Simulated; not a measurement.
# NbFeF6, PBE: a self-consistent calculation at fixed positions

Program: an electronic-structure code (development build), plane waves with its own PAW datasets. The cell is a known structure type with other elements put in, at an estimated volume. It was generated, and needn't be a real material.

## Input

Lengths are in Å, energies in eV and positions fractional. Keys for the starting density, mixing and convergence are left out.

```yaml
crystal:
  lattice:
    - [0.0, 5.598338, 0.0]
    - [5.598338, 0.0, 0.0]
    - [2.799169, 2.799169, -4.270853]
  atoms:
    - { symbol: Nb, position: [0.0, 0.0, 0.0] }
    - { symbol: Fe, position: [0.5, 0.5, 0.0] }
    - { symbol: F, position: [0.244, 0.244, 0.0] }
    - { symbol: F, position: [0.244, 0.756, 0.0] }
    - { symbol: F, position: [0.756, 0.756, 0.0] }
    - { symbol: F, position: [0.756, 0.244, 0.0] }
    - { symbol: F, position: [0.216, 0.216, 0.568] }
    - { symbol: F, position: [0.784, 0.784, 0.432] }
kpoints:
  mp_grid: { grid: [4, 4, 4], shift: [0.0, 0.0, 0.5] }
magnetization:
  spin_polarized: false
scf:
  occupations: { method: cold, width: 0.2717 }
  lower_state_search: "off"
hamiltonian:
  pseudopotentials: { kind: paw }
  xc: pbe
basis:
  ecutwfc: 420
```

## Result

- Free energy: -13884.8432 eV per cell, -1735.6054 eV per atom (its zero depends on the PAW datasets)
- Energy extrapolated to zero smearing: -13884.8661 eV per cell
- Valence electrons: 71
- k-points at the start of the run: 11
- Spin: not polarised

Electrons near each atom are the smooth valence density's integral over a sphere (radii in Å: Nb 1.40, Fe 1.40, F 0.96). The spheres may overlap, only waves up to 11 Å⁻¹ are summed, and the values aren't ionic charges.

| Atom | Electrons |
|---|---|
| Nb 1 | 12.49 |
| Fe 2 | 15.42 |
| F 3 | 6.75 |
| F 4 | 6.75 |
| F 5 | 6.75 |
| F 6 | 6.75 |
| F 7 | 6.76 |
| F 8 | 6.76 |

Long-wave Fourier components of the smooth valence density, as its integral over the cell times exp(-iG·r), in electrons:

| h k l | d, Å | Re | Im |
|---|---|---|---|
| 0 1 0 | 4.682 | -0.63 | 0.00 |
| 0 1 1 | 4.682 | -0.63 | 0.00 |
| 1 0 0 | 4.682 | -0.63 | 0.00 |
| 1 0 1 | 4.682 | -0.63 | 0.00 |
| 0 0 1 | 4.271 | 35.5 | 0.00 |
| 1 1 1 | 3.959 | 33.4 | 0.00 |
| 1 -1 0 | 3.959 | 33.4 | 0.00 |
| 1 1 0 | 2.903 | 7.85 | 0.00 |
| 1 1 2 | 2.903 | 7.85 | 0.00 |
| 1 -1 1 | 2.903 | 7.85 | 0.00 |
| 1 -1 -1 | 2.903 | 7.85 | 0.00 |
| 0 2 1 | 2.799 | 6.68 | 0.00 |
| 2 0 1 | 2.799 | 6.68 | 0.00 |
| 0 1 2 | 2.538 | -10.0 | 0.00 |

This state isn't known to be the ground state.
